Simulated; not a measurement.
# Se2CrCu, a composed functional: a self-consistent calculation at fixed positions

Program: an electronic-structure code (development build), plane waves with its own PAW datasets. The cell matches entry 1537382 of the Crystallography Open Database, at 0.993 times its volume per atom.

## Input

Lengths are in Å, energies in eV and positions fractional. Keys for the starting density, mixing and convergence are left out.

```yaml
crystal:
  lattice:
    - [3.66069, 0.0, 0.0]
    - [-1.830345, 3.170253, 0.0]
    - [-1.830345, 1.056751, 6.452023]
  atoms:
    - { symbol: Se, position: [0.0, 0.0, 0.0], spin: 0.0 }
    - { symbol: Se, position: [0.13, 0.87, 0.39], spin: 0.0 }
    - { symbol: Cr, position: [0.74, 0.26, 0.22], spin: 3.0 }
    - { symbol: Cu, position: [0.26, 0.74, 0.78], spin: 1.0 }
kpoints:
  mp_grid: { grid: [4, 4, 2], shift: [0, 0, 0] }
magnetization:
  spin_polarized: true
scf:
  occupations: { method: fermi_dirac }
hamiltonian:
  pseudopotentials: { kind: paw }
  xc: { exchange: pbesol, correlation: pbesol, exx: { coeff: 0.26 } }
basis:
  ecutwfc: 420
```

## Result

The hybrid ran on the mesh above. Its free energy and density were then corrected to a 6×6×3 mesh, by adding the change that a PBEsol run showed between the two meshes.

- Free energy: -20833.7360 eV per cell, -5208.4340 eV per atom (its zero depends on the PAW datasets)
- Valence electrons: 65
- k-points at the start of the run: 14
- Spin: collinear
- Total spin moment of the cell: about 3.0 μB

Electrons near each atom are the smooth valence density's integral over a sphere (radii in Å: Se 1.40, Cr 1.40, Cu 1.40). The spheres may overlap, only waves up to 11 Å⁻¹ are summed, and the values aren't ionic charges. The spin moments are the program's own, from other spheres that don't overlap.

| Atom | Electrons | Spin moment, μB |
|---|---|---|
| Se 1 | 15.33 | -0.16 |
| Se 2 | 15.40 | -0.18 |
| Cr 3 | 13.58 | 3.07 |
| Cu 4 | 18.38 | -0.04 |

Long-wave Fourier components of the smooth valence density, as its integral over the cell times exp(-iG·r), in electrons:

| h k l | d, Å | Re | Im |
|---|---|---|---|
| 0 0 1 | 6.452 | 8.98 | -4.14 |
| 0 0 2 | 3.226 | -9.62 | 13.1 |
| 0 1 0 | 3.129 | 17.3 | 13.4 |
| 1 0 0 | 3.129 | 17.3 | -13.4 |
| 1 -1 -1 | 3.129 | 17.3 | 13.4 |
| 0 1 1 | 3.013 | -13.7 | -10.2 |
| 1 0 -1 | 3.013 | -13.7 | 10.2 |
| 1 -1 0 | 3.013 | -13.7 | -10.2 |
| 0 1 -1 | 2.652 | 21.8 | 0.06 |
| 1 0 1 | 2.652 | 21.8 | -0.06 |
| 1 -1 -2 | 2.652 | 21.8 | 0.05 |
| 1 0 -2 | 2.453 | -2.72 | -2.72 |
| 0 1 2 | 2.453 | -2.72 | 2.72 |
| 1 -1 1 | 2.453 | -2.72 | 2.73 |

This state isn't known to be the ground state.
